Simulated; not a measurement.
# Bi2YIO4Ga, r2SCAN: a self-consistent calculation at fixed positions

Program: an electronic-structure code (development build), plane waves with its own PAW datasets. The cell is a crystal's, with a point defect. It was generated, and needn't be a real material.

## Input

Lengths are in Å, energies in eV and positions fractional. Keys for the starting density, mixing and convergence are left out.

```yaml
crystal:
  lattice:
    - [4.076688, -0.042852, -0.038513]
    - [-0.042852, 4.131896, 0.00478]
    - [-0.094384, 0.011715, 9.971823]
  atoms:
    - { symbol: Bi, position: [0.527021, 0.48476, 0.733407] }
    - { symbol: Bi, position: [0.501383, 0.502389, 0.254304] }
    - { symbol: "Y", position: [0.990153, 0.948613, 0.998462] }
    - { symbol: I, position: [0.986842, 0.981099, 0.505745] }
    - { symbol: O, position: [0.549013, 0.016259, 0.851103] }
    - { symbol: O, position: [0.020539, 0.513439, 0.860155] }
    - { symbol: O, position: [0.493837, 0.987161, 0.145471] }
    - { symbol: O, position: [0.012447, 0.536507, 0.137017] }
    - { symbol: Ga, position: [0.82585, 0.972122, 0.285057] }
kpoints:
  mp_grid: { grid: [5, 4, 2], shift: [0.5, 0.5, 0.5] }
magnetization:
  spin_polarized: false
scf:
  occupations: { method: fermi_dirac, width: 0.0429 }
  lower_state_search: "off"
hamiltonian:
  pseudopotentials: { kind: paw }
  xc: r2scan
basis:
  ecutwfc: 500
```

## Result

- Free energy: -42273.1664 eV per cell, -4697.0185 eV per atom (its zero depends on the PAW datasets)
- Energy extrapolated to zero smearing: -42273.1592 eV per cell
- Valence electrons: 95
- k-points at the start of the run: 20
- Spin: not polarised

Electrons near each atom are the smooth valence density's integral over a sphere (radii in Å: Bi 1.40, Y 1.40, I 1.40, O 0.95, Ga 1.40). The spheres may overlap, only waves up to 11 Å⁻¹ are summed, and the values aren't ionic charges.

| Atom | Electrons |
|---|---|
| Bi 1 | 12.53 |
| Bi 2 | 12.97 |
| Y 3 | 8.83 |
| I 4 | 15.26 |
| O 5 | 5.62 |
| O 6 | 5.62 |
| O 7 | 5.73 |
| O 8 | 5.67 |
| Ga 9 | 12.88 |

Long-wave Fourier components of the smooth valence density, as its integral over the cell times exp(-iG·r), in electrons:

| h k l | d, Å | Re | Im |
|---|---|---|---|
| 0 0 1 | 9.970 | 4.13 | -11.4 |
| 0 0 2 | 4.985 | -15.8 | 2.20 |
| 0 1 0 | 4.131 | 9.22 | 6.24 |
| 1 0 0 | 4.075 | 4.38 | 12.8 |
| 0 1 1 | 3.819 | -2.99 | -7.80 |
| 0 1 -1 | 3.814 | -10.9 | 10.5 |
| 1 0 -1 | 3.798 | -10.6 | 0.99 |
| 1 0 1 | 3.748 | 1.48 | -6.23 |
| 0 0 3 | 3.324 | -13.0 | 8.90 |
| 1 0 -2 | 3.185 | 34.1 | -10.6 |
| 0 1 2 | 3.184 | 23.6 | 6.46 |
| 0 1 -2 | 3.178 | 22.1 | -2.41 |
| 1 0 2 | 3.127 | 24.5 | -5.28 |
| 1 -1 0 | 2.932 | 17.6 | 4.14 |

This state isn't known to be the ground state.
